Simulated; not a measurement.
# WMgK2Se6, r2SCAN: a self-consistent calculation at fixed positions

Program: an electronic-structure code (development build), plane waves with its own PAW datasets. The cell is a known structure type with other elements put in, at an estimated volume. It was generated, and needn't be a real material.

## Input

Lengths are in Å, energies in eV and positions fractional. Keys for the starting density, mixing and convergence are left out.

```yaml
crystal:
  lattice:
    - [0.0, 4.799301, 4.799301]
    - [4.799301, 0.0, 4.799301]
    - [4.799301, 4.799301, 0.0]
  atoms:
    - { symbol: W, position: [0.0, 0.0, 0.0] }
    - { symbol: Mg, position: [0.5, 0.5, 0.5] }
    - { symbol: K, position: [0.25, 0.25, 0.25] }
    - { symbol: K, position: [0.75, 0.75, 0.75] }
    - { symbol: Se, position: [0.77, 0.23, 0.23] }
    - { symbol: Se, position: [0.23, 0.77, 0.23] }
    - { symbol: Se, position: [0.23, 0.77, 0.77] }
    - { symbol: Se, position: [0.77, 0.23, 0.77] }
    - { symbol: Se, position: [0.23, 0.23, 0.77] }
    - { symbol: Se, position: [0.77, 0.77, 0.23] }
kpoints:
  mp_grid: { grid: [3, 3, 3], shift: [0.0, 0.0, 0.0] }
magnetization:
  spin_polarized: false
scf:
  occupations: { method: fermi_dirac }
  lower_state_search: "off"
hamiltonian:
  pseudopotentials: { kind: paw }
  xc: r2scan
basis:
  ecutwfc: 500
```

## Result

- Free energy: -48278.3866 eV per cell, -4827.8387 eV per atom (its zero depends on the PAW datasets)
- Energy extrapolated to zero smearing: -48278.2649 eV per cell
- Valence electrons: 138
- k-points at the start of the run: 4
- Spin: not polarised

Electrons near each atom are the smooth valence density's integral over a sphere (radii in Å: W 1.40, Mg 1.40, K 1.40, Se 1.40). The spheres may overlap, only waves up to 11 Å⁻¹ are summed, and the values aren't ionic charges.

| Atom | Electrons |
|---|---|
| W 1 | 13.85 |
| Mg 2 | 9.08 |
| K 3 | 7.82 |
| K 4 | 7.82 |
| Se 5 | 15.43 |
| Se 6 | 15.43 |
| Se 7 | 15.43 |
| Se 8 | 15.43 |
| Se 9 | 15.43 |
| Se 10 | 15.43 |

Long-wave Fourier components of the smooth valence density, as its integral over the cell times exp(-iG·r), in electrons:

| h k l | d, Å | Re | Im |
|---|---|---|---|
| 0 0 1 | 5.542 | 13.2 | 0.00 |
| 0 1 0 | 5.542 | 13.2 | 0.00 |
| 1 0 0 | 5.542 | 13.2 | 0.00 |
| 1 1 1 | 5.542 | 13.2 | 0.00 |
| 0 1 1 | 4.799 | 33.2 | 0.00 |
| 1 0 1 | 4.799 | 33.2 | 0.00 |
| 1 1 0 | 4.799 | 33.2 | 0.00 |
| 1 2 1 | 3.394 | 4.74 | 0.00 |
| 2 1 1 | 3.394 | 4.74 | 0.00 |
| 0 1 -1 | 3.394 | 4.74 | 0.00 |
| 1 0 -1 | 3.394 | 4.74 | 0.00 |
| 1 1 2 | 3.394 | 4.74 | 0.00 |
| 1 -1 0 | 3.394 | 4.74 | 0.00 |
| 0 1 2 | 2.894 | -2.36 | 0.00 |

This state isn't known to be the ground state.
